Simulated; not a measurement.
# Yb2Rh2In8Ge, PBE: a self-consistent calculation at fixed positions

Program: an electronic-structure code (development build), plane waves with its own PAW datasets. The cell is a crystal's, with a point defect. It was generated, and needn't be a real material.

## Input

Lengths are in Å, energies in eV and positions fractional. Keys for the starting density, mixing and convergence are left out.

```yaml
crystal:
  lattice:
    - [8.823656, 0.021925, -0.020098]
    - [0.011152, 4.387578, -0.027376]
    - [-0.018387, -0.049239, 7.660698]
  atoms:
    - { symbol: Yb, position: [0.252444, 0.990173, 0.611676] }
    - { symbol: Yb, position: [0.742114, 0.010832, 0.380842] }
    - { symbol: Rh, position: [0.248331, 0.012318, 0.177832] }
    - { symbol: Rh, position: [0.746204, 0.988075, 0.822472] }
    - { symbol: In, position: [0.064061, 0.501636, 0.297205] }
    - { symbol: In, position: [0.427639, 0.506927, 0.293075] }
    - { symbol: In, position: [0.571193, 0.505124, 0.711648] }
    - { symbol: In, position: [0.925404, 0.504178, 0.697369] }
    - { symbol: In, position: [0.249341, 0.501939, 0.932706] }
    - { symbol: In, position: [0.747271, 0.493486, 0.051034] }
    - { symbol: In, position: [0.003651, 0.002857, 0.011977] }
    - { symbol: In, position: [0.498264, 0.982753, 0.005037] }
    - { symbol: Ge, position: [0.960339, 0.955813, 0.740322] }
kpoints:
  mp_grid: { grid: [2, 4, 3], shift: [0.5, 0.0, 0.0] }
magnetization:
  spin_polarized: false
scf:
  occupations: { method: fermi_dirac }
  lower_state_search: "off"
hamiltonian:
  pseudopotentials: { kind: paw }
  xc: pbe
basis:
  ecutwfc: 420
```

## Result

- Free energy: -89469.9098 eV per cell, -6882.3008 eV per atom (its zero depends on the PAW datasets)
- Energy extrapolated to zero smearing: -89469.7669 eV per cell
- Valence electrons: 200
- k-points at the start of the run: 12
- Spin: not polarised

Electrons near each atom are the smooth valence density's integral over a sphere (radii in Å: Yb 1.40, Rh 1.40, In 1.40, Ge 1.40). The spheres may overlap, only waves up to 11 Å⁻¹ are summed, and the values aren't ionic charges.

| Atom | Electrons |
|---|---|
| Yb 1 | 21.99 |
| Yb 2 | 21.93 |
| Rh 3 | 16.35 |
| Rh 4 | 16.90 |
| In 5 | 11.44 |
| In 6 | 11.44 |
| In 7 | 11.48 |
| In 8 | 12.07 |
| In 9 | 11.51 |
| In 10 | 11.55 |
| In 11 | 11.98 |
| In 12 | 11.60 |
| Ge 13 | 14.96 |

Long-wave Fourier components of the smooth valence density, as its integral over the cell times exp(-iG·r), in electrons:

| h k l | d, Å | Re | Im |
|---|---|---|---|
| 1 0 0 | 8.823 | 11.2 | 3.41 |
| 0 0 1 | 7.660 | 11.9 | 12.0 |
| 1 0 -1 | 5.798 | 10.8 | -10.9 |
| 1 0 1 | 5.771 | -13.1 | 11.5 |
| 2 0 0 | 4.412 | -31.4 | 3.41 |
| 0 1 0 | 4.387 | 38.1 | 4.72 |
| 1 1 0 | 3.936 | 9.28 | 3.25 |
| 1 -1 0 | 3.921 | 8.90 | 0.26 |
| 2 0 -1 | 3.831 | 16.5 | -8.63 |
| 0 0 2 | 3.830 | -21.4 | -1.69 |
| 0 1 -1 | 3.828 | 0.76 | -8.02 |
| 2 0 1 | 3.815 | 4.67 | 6.56 |
| 0 1 1 | 3.787 | -12.3 | 8.27 |
| 1 1 -1 | 3.520 | -5.07 | -9.86 |

This state isn't known to be the ground state.
